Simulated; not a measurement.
# Sn2Zr6, r2SCAN: a self-consistent calculation at fixed positions

Program: an electronic-structure code (development build), plane waves with its own PAW datasets. The cell is a known structure type with other elements put in, at an estimated volume, with no exact symmetry. It was generated, and needn't be a real material.

## Input

Lengths are in Å, energies in eV and positions fractional. Keys for the starting density, mixing and convergence are left out.

```yaml
crystal:
  lattice:
    - [5.85926668, -0.03337748, -0.08069618]
    - [-0.03337748, 5.67782517, 0.02936944]
    - [-0.08069618, 0.02936944, 5.76775028]
  atoms:
    - { symbol: Sn, position: [0.051664, 0.997358, 0.086099] }
    - { symbol: Sn, position: [0.46973, 0.496111, 0.486584] }
    - { symbol: Zr, position: [0.253417, 0.004596, 0.467755] }
    - { symbol: Zr, position: [0.548671, 0.780233, 0.018039] }
    - { symbol: Zr, position: [0.758128, 0.015261, 0.475261] }
    - { symbol: Zr, position: [0.446569, 0.270748, 0.980622] }
    - { symbol: Zr, position: [0.047091, 0.485079, 0.690823] }
    - { symbol: Zr, position: [0.974603, 0.445901, 0.213814] }
kpoints:
  mp_grid: { grid: [3, 3, 3], shift: [0.5, 0.5, 0.5] }
magnetization:
  spin_polarized: false
scf:
  occupations: { method: fermi_dirac, width: 0.1015 }
  lower_state_search: "off"
hamiltonian:
  pseudopotentials: { kind: paw }
  xc: r2scan
basis:
  ecutwfc: 500
```

## Result

- Free energy: -37247.2777 eV per cell, -4655.9097 eV per atom (its zero depends on the PAW datasets)
- Energy extrapolated to zero smearing: -37247.1113 eV per cell
- Valence electrons: 100
- k-points at the start of the run: 14
- Spin: not polarised

Electrons near each atom are the smooth valence density's integral over a sphere (radii in Å: Sn 1.40, Zr 1.40). The spheres may overlap, only waves up to 11 Å⁻¹ are summed, and the values aren't ionic charges.

| Atom | Electrons |
|---|---|
| Sn 1 | 12.64 |
| Sn 2 | 12.41 |
| Zr 3 | 10.21 |
| Zr 4 | 9.97 |
| Zr 5 | 10.02 |
| Zr 6 | 10.07 |
| Zr 7 | 10.04 |
| Zr 8 | 10.10 |

Long-wave Fourier components of the smooth valence density, as its integral over the cell times exp(-iG·r), in electrons:

| h k l | d, Å | Re | Im |
|---|---|---|---|
| 1 0 0 | 5.857 | 0.35 | -7.71 |
| 0 0 1 | 5.766 | -2.81 | -11.0 |
| 0 1 0 | 5.677 | 1.15 | -5.58 |
| 1 0 -1 | 4.167 | 0.17 | 4.87 |
| 1 -1 0 | 4.100 | 8.74 | 3.51 |
| 0 1 1 | 4.066 | 4.77 | -6.70 |
| 1 1 0 | 4.054 | 0.26 | -2.47 |
| 1 0 1 | 4.053 | 3.83 | -4.79 |
| 0 1 -1 | 4.025 | 5.05 | 8.56 |
| 1 -1 -1 | 3.384 | 4.61 | -0.01 |
| 1 1 -1 | 3.335 | 1.92 | 0.65 |
| 1 -1 1 | 3.300 | 1.67 | -8.12 |
| 1 1 1 | 3.298 | -12.7 | -10.0 |
| 2 0 0 | 2.929 | 21.9 | -2.19 |

This state isn't known to be the ground state.
